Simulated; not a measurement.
# CsF12BiSrCr, a composed functional: a self-consistent calculation at fixed positions

Program: an electronic-structure code (development build), plane waves with its own PAW datasets. The cell is a stack of two films. It was generated, and needn't be a real material.

## Input

Lengths are in Å, energies in eV and positions fractional. Keys for the starting density, mixing and convergence are left out.

```yaml
crystal:
  lattice:
    - [5.097812, -0.012587, 0.004398]
    - [-0.629956, 5.032085, 0.012223]
    - [0.008979, 0.026241, 10.556622]
  atoms:
    - { symbol: Cs, position: [0.540732, 0.068728, 0.266416] }
    - { symbol: F, position: [0.782202, 0.630658, 0.385453] }
    - { symbol: F, position: [0.783117, 0.408686, 0.040274] }
    - { symbol: F, position: [0.117276, 0.228066, 0.426282] }
    - { symbol: F, position: [0.256949, 0.491487, 0.13988] }
    - { symbol: F, position: [0.276926, 0.731301, 0.492391] }
    - { symbol: F, position: [0.95646, 0.878003, 0.090401] }
    - { symbol: Bi, position: [0.975397, 0.508267, 0.560428] }
    - { symbol: Sr, position: [0.373976, 0.004492, 0.651281] }
    - { symbol: F, position: [0.652478, 0.661739, 0.941934] }
    - { symbol: F, position: [0.991736, 0.291991, 0.947031] }
    - { symbol: F, position: [0.075996, 0.711571, 0.793286] }
    - { symbol: F, position: [0.946223, 0.233247, 0.728685] }
    - { symbol: F, position: [0.513513, 0.162082, 0.866643] }
    - { symbol: F, position: [0.578872, 0.597148, 0.732939] }
    - { symbol: Cr, position: [0.812727, 0.440244, 0.839893] }
kpoints:
  mp_grid: { grid: [4, 4, 2], shift: [0.5, 0.5, 0.5] }
magnetization:
  spin_polarized: false
scf:
  occupations: { method: fermi_dirac }
  lower_state_search: "off"
hamiltonian:
  pseudopotentials: { kind: paw }
  xc: { exchange: { b88: 0.43, rpw86: 0.57 }, correlation: pbe }
basis:
  ecutwfc: 420
```

## Result

- Free energy: -34889.9982 eV per cell, -2180.6249 eV per atom (its zero depends on the PAW datasets)
- Energy extrapolated to zero smearing: -34889.7254 eV per cell
- Valence electrons: 132
- k-points at the start of the run: 16
- Spin: not polarised

Electrons near each atom are the smooth valence density's integral over a sphere (radii in Å: Cs 1.40, F 0.96, Bi 1.40, Sr 1.40, Cr 1.40). The spheres may overlap, only waves up to 11 Å⁻¹ are summed, and the values aren't ionic charges.

| Atom | Electrons |
|---|---|
| Cs 1 | 6.67 |
| F 2 | 6.63 |
| F 3 | 6.56 |
| F 4 | 6.64 |
| F 5 | 6.46 |
| F 6 | 6.81 |
| F 7 | 6.45 |
| Bi 8 | 12.93 |
| Sr 9 | 8.06 |
| F 10 | 6.63 |
| F 11 | 6.70 |
| F 12 | 6.71 |
| F 13 | 6.81 |
| F 14 | 6.66 |
| F 15 | 6.72 |
| Cr 16 | 15.60 |

Long-wave Fourier components of the smooth valence density, as its integral over the cell times exp(-iG·r), in electrons:

| h k l | d, Å | Re | Im |
|---|---|---|---|
| 0 0 1 | 10.556 | 4.82 | 26.9 |
| 0 0 2 | 5.278 | 4.38 | 9.13 |
| 1 0 0 | 5.057 | 19.6 | 14.3 |
| 0 1 0 | 5.030 | -29.0 | -3.30 |
| 1 0 1 | 4.565 | -12.0 | 23.6 |
| 1 0 -1 | 4.556 | 6.64 | 14.9 |
| 0 1 1 | 4.550 | -0.55 | -19.6 |
| 0 1 -1 | 4.532 | -8.00 | 2.64 |
| 1 -1 0 | 3.816 | -19.6 | -11.8 |
| 1 0 2 | 3.656 | -3.25 | -5.23 |
| 0 1 2 | 3.651 | -1.56 | -2.49 |
| 1 0 -2 | 3.647 | 30.0 | 1.05 |
| 0 1 -2 | 3.632 | -15.6 | 8.38 |
| 1 -1 -1 | 3.591 | -2.69 | 11.7 |

This state isn't known to be the ground state.
